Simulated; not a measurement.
# Pd2Ge2, PBE: a self-consistent calculation at fixed positions

Program: an electronic-structure code (development build), plane waves with its own PAW datasets. The cell is a known structure type with other elements put in, then strained and with its atoms displaced. It was generated, and needn't be a real material.

## Input

Lengths are in Å, energies in eV and positions fractional. Keys for the starting density, mixing and convergence are left out.

```yaml
crystal:
  lattice:
    - [3.391411, -0.005265, -0.020245]
    - [-1.700265, 2.94482, 0.030029]
    - [-1.731247, 1.02199, 5.573279]
  atoms:
    - { symbol: Pd, position: [0.374747, 0.628086, 0.126866] }
    - { symbol: Pd, position: [0.628281, 0.353693, 0.892823] }
    - { symbol: Ge, position: [0.127911, 0.849897, 0.298882] }
    - { symbol: Ge, position: [0.907058, 0.148862, 0.692562] }
kpoints:
  mp_grid: { grid: [6, 6, 3], shift: [0.0, 0.5, 0.0] }
magnetization:
  spin_polarized: false
scf:
  occupations: { method: fermi_dirac }
  lower_state_search: "off"
hamiltonian:
  pseudopotentials: { kind: paw }
  xc: pbe
basis:
  ecutwfc: 420
```

## Result

- Free energy: -22530.6262 eV per cell, -5632.6566 eV per atom (its zero depends on the PAW datasets)
- Energy extrapolated to zero smearing: -22530.6009 eV per cell
- Valence electrons: 64
- k-points at the start of the run: 54
- Spin: not polarised

Electrons near each atom are the smooth valence density's integral over a sphere (radii in Å: Pd 1.40, Ge 1.40). The spheres may overlap, only waves up to 11 Å⁻¹ are summed, and the values aren't ionic charges.

| Atom | Electrons |
|---|---|
| Pd 1 | 18.62 |
| Pd 2 | 18.38 |
| Ge 3 | 14.09 |
| Ge 4 | 13.58 |

Long-wave Fourier components of the smooth valence density, as its integral over the cell times exp(-iG·r), in electrons:

| h k l | d, Å | Re | Im |
|---|---|---|---|
| 0 0 1 | 5.556 | 15.1 | -1.65 |
| 1 -1 -1 | 2.906 | 1.34 | -2.49 |
| 0 1 0 | 2.890 | -3.57 | -0.80 |
| 1 0 0 | 2.888 | -1.41 | -1.46 |
| 0 1 1 | 2.786 | 11.2 | 0.32 |
| 0 0 2 | 2.778 | -12.4 | -1.03 |
| 1 0 -1 | 2.771 | 5.64 | -0.93 |
| 1 -1 0 | 2.759 | -3.05 | 0.25 |
| 1 -1 -2 | 2.423 | -28.4 | 0.49 |
| 1 0 1 | 2.395 | -32.9 | 2.50 |
| 0 1 -1 | 2.388 | -34.4 | -1.84 |
| 0 1 2 | 2.221 | -3.35 | -1.68 |
| 1 0 -2 | 2.207 | -4.64 | 3.84 |
| 1 -1 1 | 2.187 | -4.29 | -0.04 |

This state isn't known to be the ground state.
